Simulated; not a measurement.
# O4Rb2Al2, PBE: a self-consistent calculation at fixed positions

Program: an electronic-structure code (development build), plane waves with its own PAW datasets. The cell is a known structure type with other elements put in, at an estimated volume. It was generated, and needn't be a real material.

## Input

Lengths are in Å, energies in eV and positions fractional. Keys for the starting density, mixing and convergence are left out.

```yaml
crystal:
  lattice:
    - [2.929724, 5.074427, 0.0]
    - [-2.929724, 5.074427, 0.0]
    - [-2.929724, 1.691472, 5.034821]
  atoms:
    - { symbol: O, position: [0.5, 0.5, 0.0] }
    - { symbol: O, position: [0.0, 0.5, 0.0] }
    - { symbol: O, position: [0.5, 0.0, 0.0] }
    - { symbol: O, position: [0.5, 0.0, 0.5] }
    - { symbol: Rb, position: [0.123, 0.754, 0.369] }
    - { symbol: Rb, position: [0.877, 0.246, 0.631] }
    - { symbol: Al, position: [0.381, 0.238, 0.143] }
    - { symbol: Al, position: [0.619, 0.762, 0.857] }
kpoints:
  mp_grid: { grid: [4, 4, 4], shift: [0.0, 0.0, 0.5] }
magnetization:
  spin_polarized: false
scf:
  occupations: { method: fermi_dirac }
  lower_state_search: "off"
hamiltonian:
  pseudopotentials: { kind: paw }
  xc: pbe
basis:
  ecutwfc: 420
```

## Result

- Free energy: -9888.8188 eV per cell, -1236.1023 eV per atom (its zero depends on the PAW datasets)
- Energy extrapolated to zero smearing: -9888.8188 eV per cell
- Valence electrons: 48
- k-points at the start of the run: 10
- Spin: not polarised

Electrons near each atom are the smooth valence density's integral over a sphere (radii in Å: O 0.95, Rb 1.40, Al 1.40). The spheres may overlap, only waves up to 11 Å⁻¹ are summed, and the values aren't ionic charges.

| Atom | Electrons |
|---|---|
| O 1 | 5.72 |
| O 2 | 5.72 |
| O 3 | 5.72 |
| O 4 | 5.76 |
| Rb 5 | 7.44 |
| Rb 6 | 7.44 |
| Al 7 | 3.64 |
| Al 8 | 3.64 |

Long-wave Fourier components of the smooth valence density, as the integral over the cell of the density times exp(-iG·r), in electrons:

| h k l | d, Å | Re | Im |
|---|---|---|---|
| 0 0 1 | 5.035 | 4.47 | 0.00 |
| 0 1 1 | 4.810 | -4.20 | 0.00 |
| 1 0 0 | 4.810 | -4.20 | 0.00 |
| 1 1 0 | 4.810 | -4.20 | 0.00 |
| 0 1 0 | 4.212 | 0.39 | 0.00 |
| 1 0 -1 | 4.212 | 0.39 | 0.00 |
| 1 1 1 | 4.212 | 0.39 | 0.00 |
| 0 1 2 | 3.029 | -9.13 | 0.00 |
| 1 0 1 | 3.029 | -9.13 | 0.00 |
| 1 1 -1 | 3.029 | -9.13 | 0.00 |
| 1 -1 -1 | 2.930 | 8.72 | 0.00 |
| 1 2 1 | 2.930 | 8.72 | 0.00 |
| 2 1 0 | 2.930 | 8.72 | 0.00 |
| 0 1 -1 | 2.596 | -13.0 | 0.00 |

This state isn't known to be the ground state.
